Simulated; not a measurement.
# OsF4, a composed functional: a self-consistent calculation at fixed positions

Program: an electronic-structure code (development build), plane waves with its own PAW datasets. The cell is a crystal's, with a point defect. It was generated, and needn't be a real material.

## Input

Lengths are in Å, energies in eV and positions fractional. Keys for the starting density, mixing and convergence are left out.

```yaml
crystal:
  lattice:
    - [4.740037, 0.004709, 0.03008]
    - [0.004709, 4.780723, 0.068631]
    - [0.020384, 0.04651, 3.213702]
  atoms:
    - { symbol: Os, position: [0.028463, 0.996175, 0.996395], spin: 2.0 }
    - { symbol: F, position: [0.264918, 0.259383, 0.069622] }
    - { symbol: F, position: [0.181853, 0.845403, 0.550196] }
    - { symbol: F, position: [0.758664, 0.763516, 0.027038] }
    - { symbol: F, position: [0.848423, 0.196993, 0.571275] }
kpoints:
  mp_grid: { grid: [2, 2, 3], shift: [0, 0, 0] }
magnetization:
  spin_polarized: true
scf:
  occupations: { method: methfessel_paxton, width: 0.2024 }
hamiltonian:
  pseudopotentials: { kind: paw }
  xc:
    exchange: pbe
    correlation: pbe
    exx: [{ coeff: 0.382, omega: 1.125 }, { coeff: 0.059 }]
basis:
  ecutwfc: 420
```

## Result

The hybrid ran on the mesh above. Its free energy and density were then corrected to a 4×4×6 mesh, by adding the change that a PBE run showed between the two meshes.

- Free energy: -14611.2885 eV per cell, -2922.2577 eV per atom (its zero depends on the PAW datasets)
- Valence electrons: 44
- k-points at the start of the run: 8
- Spin: collinear
- Total spin moment of the cell: about 2.0 μB

Electrons near each atom are the smooth valence density's integral over a sphere (radii in Å: Os 1.40, F 0.96). The spheres may overlap, only waves up to 11 Å⁻¹ are summed, and the values aren't ionic charges. The spin moments are the program's own, from other spheres that don't overlap.

| Atom | Electrons | Spin moment, μB |
|---|---|---|
| Os 1 | 16.80 | 0.75 |
| F 2 | 6.91 | 0.20 |
| F 3 | 6.93 | 0.04 |
| F 4 | 6.93 | 0.21 |
| F 5 | 6.81 | 0.01 |

Long-wave Fourier components of the smooth valence density, as the integral over the cell of the density times exp(-iG·r), in electrons:

| h k l | d, Å | Re | Im |
|---|---|---|---|
| 0 1 0 | 4.779 | 17.9 | -0.52 |
| 1 0 0 | 4.740 | 17.9 | -2.71 |
| 1 1 0 | 3.368 | 9.49 | -2.44 |
| 1 -1 0 | 3.362 | 14.8 | -2.21 |
| 0 0 1 | 3.212 | 9.76 | 1.09 |
| 0 1 1 | 2.702 | 3.42 | 2.81 |
| 1 0 1 | 2.675 | 1.38 | 1.94 |
| 1 0 -1 | 2.644 | 4.53 | -2.58 |
| 0 1 -1 | 2.631 | 4.29 | -0.90 |
| 0 2 0 | 2.390 | -7.86 | 3.16 |
| 2 0 0 | 2.370 | -7.48 | -0.13 |
| 1 1 1 | 2.360 | -9.11 | 8.47 |
| 1 -1 -1 | 2.336 | 20.3 | 3.54 |
| 1 -1 1 | 2.310 | 19.3 | -5.45 |

This state isn't known to be the ground state. The atoms' spin moments are those before the correction to the finer mesh.
